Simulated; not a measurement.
# CsHgN3O6, PBE: a self-consistent calculation at fixed positions

Program: an electronic-structure code (development build), plane waves with its own PAW datasets. The cell is strained, with displaced atoms. It was generated, and needn't be a real material.

## Input

Lengths are in Å, energies in eV and positions fractional. Keys for the starting density, mixing and convergence are left out.

```yaml
crystal:
  lattice:
    - [5.4778, -0.057673, -0.093467]
    - [-0.057673, 5.309381, -0.004545]
    - [-0.093467, -0.004545, 5.517538]
  atoms:
    - { symbol: Cs, position: [0.992678, 0.001673, 0.99975] }
    - { symbol: Hg, position: [0.500751, 0.497745, 0.496745] }
    - { symbol: "N", position: [0.000201, 0.488584, 0.503142] }
    - { symbol: "N", position: [0.49462, 0.997192, 0.502568] }
    - { symbol: "N", position: [0.502046, 0.502427, 0.004662] }
    - { symbol: O, position: [0.999152, 0.255641, 0.509529] }
    - { symbol: O, position: [0.002957, 0.765131, 0.503534] }
    - { symbol: O, position: [0.496653, 0.001456, 0.242767] }
    - { symbol: O, position: [0.495751, 0.998164, 0.765927] }
    - { symbol: O, position: [0.236699, 0.493438, 0.987117] }
    - { symbol: O, position: [0.746907, 0.495625, 0.995775] }
kpoints:
  mp_grid: { grid: [4, 4, 3], shift: [0.5, 0.0, 0.5] }
magnetization:
  spin_polarized: false
scf:
  occupations: { method: fermi_dirac }
  lower_state_search: "off"
hamiltonian:
  pseudopotentials: { kind: paw }
  xc: pbe
basis:
  ecutwfc: 420
```

## Result

- Free energy: -24017.7516 eV per cell, -2183.4320 eV per atom (its zero depends on the PAW datasets)
- Energy extrapolated to zero smearing: -24017.5054 eV per cell
- Valence electrons: 80
- k-points at the start of the run: 24
- Spin: not polarised

Electrons near each atom are the smooth valence density's integral over a sphere (radii in Å: Cs 1.40, Hg 1.40, N 1.02, O 0.95). The spheres may overlap, only waves up to 11 Å⁻¹ are summed, and the values aren't ionic charges.

| Atom | Electrons |
|---|---|
| Cs 1 | 6.73 |
| Hg 2 | 18.49 |
| N 3 | 5.41 |
| N 4 | 4.91 |
| N 5 | 5.09 |
| O 6 | 5.85 |
| O 7 | 5.46 |
| O 8 | 5.52 |
| O 9 | 5.50 |
| O 10 | 5.50 |
| O 11 | 5.65 |

Long-wave Fourier components of the smooth valence density, as its integral over the cell times exp(-iG·r), in electrons:

| h k l | d, Å | Re | Im |
|---|---|---|---|
| 0 0 1 | 5.515 | -14.3 | 0.68 |
| 1 0 0 | 5.474 | -14.9 | -0.08 |
| 0 1 0 | 5.309 | -14.6 | -0.74 |
| 1 0 -1 | 3.953 | 5.42 | -0.56 |
| 1 -1 0 | 3.853 | 5.77 | -0.05 |
| 0 1 -1 | 3.829 | 6.10 | 0.14 |
| 1 0 1 | 3.821 | 5.78 | 1.27 |
| 0 1 1 | 3.820 | 6.30 | -0.05 |
| 1 1 0 | 3.771 | 5.72 | -0.49 |
| 1 -1 -1 | 3.192 | -0.65 | 0.85 |
| 1 1 -1 | 3.150 | -1.56 | 0.74 |
| 1 -1 1 | 3.126 | -1.68 | -0.20 |
| 1 1 1 | 3.077 | -1.53 | -0.31 |
| 0 0 2 | 2.758 | 30.5 | 0.71 |

This state isn't known to be the ground state.
